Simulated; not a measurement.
# Hg4O4Cs4, PBEsol with spin-orbit coupling: a self-consistent calculation at fixed positions

Program: an electronic-structure code (development build), plane waves with its own PAW datasets. The cell is a known structure type with other elements put in, at an estimated volume. It was generated, and needn't be a real material.

## Input

Lengths are in Å, energies in eV and positions fractional. Keys for the starting density, mixing and convergence are left out.

```yaml
crystal:
  lattice:
    - [0.0, 0.0, 5.901204]
    - [5.216893, -5.216893, 2.950602]
    - [5.216893, 5.216893, -2.950602]
  atoms:
    - { symbol: Hg, position: [0.1457, 0.0, 0.2914] }
    - { symbol: Hg, position: [0.1457, 0.7086, 0.0] }
    - { symbol: Hg, position: [0.8543, 0.0, 0.7086] }
    - { symbol: Hg, position: [0.8543, 0.2914, 0.0] }
    - { symbol: O, position: [0.0, 0.2893, 0.2893] }
    - { symbol: O, position: [0.2893, 0.7107, 0.2893] }
    - { symbol: O, position: [0.0, 0.7107, 0.7107] }
    - { symbol: O, position: [0.7107, 0.2893, 0.7107] }
    - { symbol: Cs, position: [0.1837, 0.3163, 0.6837] }
    - { symbol: Cs, position: [0.5, 0.3163, 0.3163] }
    - { symbol: Cs, position: [0.8163, 0.6837, 0.3163] }
    - { symbol: Cs, position: [0.5, 0.6837, 0.6837] }
kpoints:
  mp_grid: { grid: [4, 3, 3], shift: [0.0, 0.0, 0.0] }
magnetization:
  noncollinear: true
  spin_orbit: true
scf:
  occupations: { method: cold, width: 0.0217 }
hamiltonian:
  pseudopotentials: { kind: paw_fr }
  xc: pbesol
basis:
  ecutwfc: 420
```

## Result

- Free energy: -79430.7987 eV per cell, -6619.2332 eV per atom (its zero depends on the PAW datasets)
- Energy extrapolated to zero smearing: -79430.7982 eV per cell
- Valence electrons: 140
- k-points at the start of the run: 14
- Spin: spinor wavefunctions, with every site's spin moment under 0.01 μB

Electrons near each atom are the smooth valence density's integral over a sphere (radii in Å: Hg 1.40, O 0.95, Cs 1.40). The spheres may overlap, only waves up to 11 Å⁻¹ are summed, and the values aren't ionic charges.

| Atom | Electrons |
|---|---|
| Hg 1 | 18.65 |
| Hg 2 | 18.65 |
| Hg 3 | 18.65 |
| Hg 4 | 18.65 |
| O 5 | 5.54 |
| O 6 | 5.54 |
| O 7 | 5.54 |
| O 8 | 5.54 |
| Cs 9 | 6.71 |
| Cs 10 | 6.71 |
| Cs 11 | 6.71 |
| Cs 12 | 6.71 |

Long-wave Fourier components of the smooth valence density, as its integral over the cell times exp(-iG·r), in electrons:

| h k l | d, Å | Re | Im |
|---|---|---|---|
| 0 0 1 | 7.378 | 9.69 | 0.00 |
| 0 1 0 | 7.378 | 9.69 | 0.00 |
| 0 1 1 | 5.217 | -12.1 | 0.00 |
| 0 1 -1 | 5.217 | -12.1 | 0.00 |
| 1 0 0 | 5.137 | 42.2 | 0.00 |
| 1 0 -1 | 5.137 | 42.2 | 0.00 |
| 1 1 0 | 5.137 | 42.2 | 0.00 |
| 1 1 -1 | 5.137 | 42.2 | 0.00 |
| 0 0 2 | 3.689 | -25.1 | 0.00 |
| 0 2 0 | 3.689 | -25.1 | 0.00 |
| 1 0 1 | 3.660 | -11.2 | 0.00 |
| 1 0 -2 | 3.660 | -11.2 | 0.00 |
| 1 1 1 | 3.660 | -11.2 | 0.00 |
| 1 1 -2 | 3.660 | -11.2 | 0.00 |

This state isn't known to be the ground state.
